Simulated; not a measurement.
# Fe2F6, a composed functional +U: a self-consistent calculation at fixed positions

Program: an electronic-structure code (development build), plane waves with its own PAW datasets. The cell matches entry 2100635 of the Crystallography Open Database, at 1.005 times its volume per atom.

## Input

Lengths are in Å, energies in eV and positions fractional. Keys for the starting density, mixing and convergence are left out.

```yaml
crystal:
  lattice:
    - [2.603192, -4.508857, 0.0]
    - [-2.603192, 1.502949, 4.453587]
    - [-2.603192, -4.508857, 0.0]
  atoms:
    - { symbol: Fe, position: [0.0, 0.0, 0.0], spin: 4.0 }
    - { symbol: Fe, position: [0.0, 0.5, 0.5], spin: -4.0 }
    - { symbol: F, position: [0.9122, 0.25, 0.8378] }
    - { symbol: F, position: [0.0878, 0.25, 0.25] }
    - { symbol: F, position: [0.5, 0.25, 0.6622] }
    - { symbol: F, position: [0.0878, 0.75, 0.1622] }
    - { symbol: F, position: [0.9122, 0.75, 0.75] }
    - { symbol: F, position: [0.5, 0.75, 0.3378] }
kpoints:
  mp_grid: { grid: [5, 4, 4], shift: [0.0, 0.0, 0.0] }
magnetization:
  spin_polarized: true
scf:
  occupations: { method: fermi_dirac, width: 0.1 }
hamiltonian:
  pseudopotentials: { kind: paw }
  xc: { exchange: r2scan, correlation: pbe }
  hubbard:
    projectors: all-electron-ortho-atomic
    sites: [{ species: Fe, l: d, u: 7.42, j: 0.7 }]
basis:
  ecutwfc: 500
```

## Result

- Free energy: -13829.6174 eV per cell, -1728.7022 eV per atom (its zero depends on the PAW datasets)
- Energy extrapolated to zero smearing: -13829.6174 eV per cell
- Valence electrons: 74
- k-points at the start of the run: 42
- Spin: collinear
- Total spin moment of the cell: about 0.0 μB

Electrons near each atom are the smooth valence density's integral over a sphere (radii in Å: Fe 1.40, F 0.96). The spheres may overlap, only waves up to 11 Å⁻¹ are summed, and the values aren't ionic charges. The spin moments are the program's own, from other spheres that don't overlap.

| Atom | Electrons | Spin moment, μB |
|---|---|---|
| Fe 1 | 15.85 | 4.21 |
| Fe 2 | 15.85 | -4.21 |
| F 3 | 6.82 | 0.00 |
| F 4 | 6.82 | 0.00 |
| F 5 | 6.82 | 0.00 |
| F 6 | 6.82 | 0.00 |
| F 7 | 6.82 | 0.00 |
| F 8 | 6.82 | 0.00 |

Long-wave Fourier components of the smooth valence density, as its integral over the cell times exp(-iG·r), in electrons:

| h k l | d, Å | Re | Im |
|---|---|---|---|
| 0 1 1 | 3.737 | 32.7 | 0.00 |
| 1 -1 1 | 3.737 | 32.7 | 0.00 |
| 1 0 0 | 3.737 | 32.7 | 0.00 |
| 0 1 -1 | 2.684 | 13.3 | 0.00 |
| 1 1 1 | 2.684 | 13.3 | 0.00 |
| 1 -2 0 | 2.684 | 13.3 | 0.00 |
| 1 0 2 | 2.603 | 7.52 | 0.00 |
| 2 -1 1 | 2.603 | 7.52 | 0.00 |
| 1 -1 -1 | 2.603 | 7.52 | 0.00 |
| 1 -1 2 | 2.247 | -17.5 | 0.00 |
| 1 1 2 | 2.247 | 17.5 | 0.00 |
| 1 0 -1 | 2.247 | 17.5 | 0.00 |
| 1 -2 -1 | 2.247 | -17.5 | 0.00 |
| 2 0 1 | 2.247 | -17.5 | 0.00 |

This state isn't known to be the ground state.
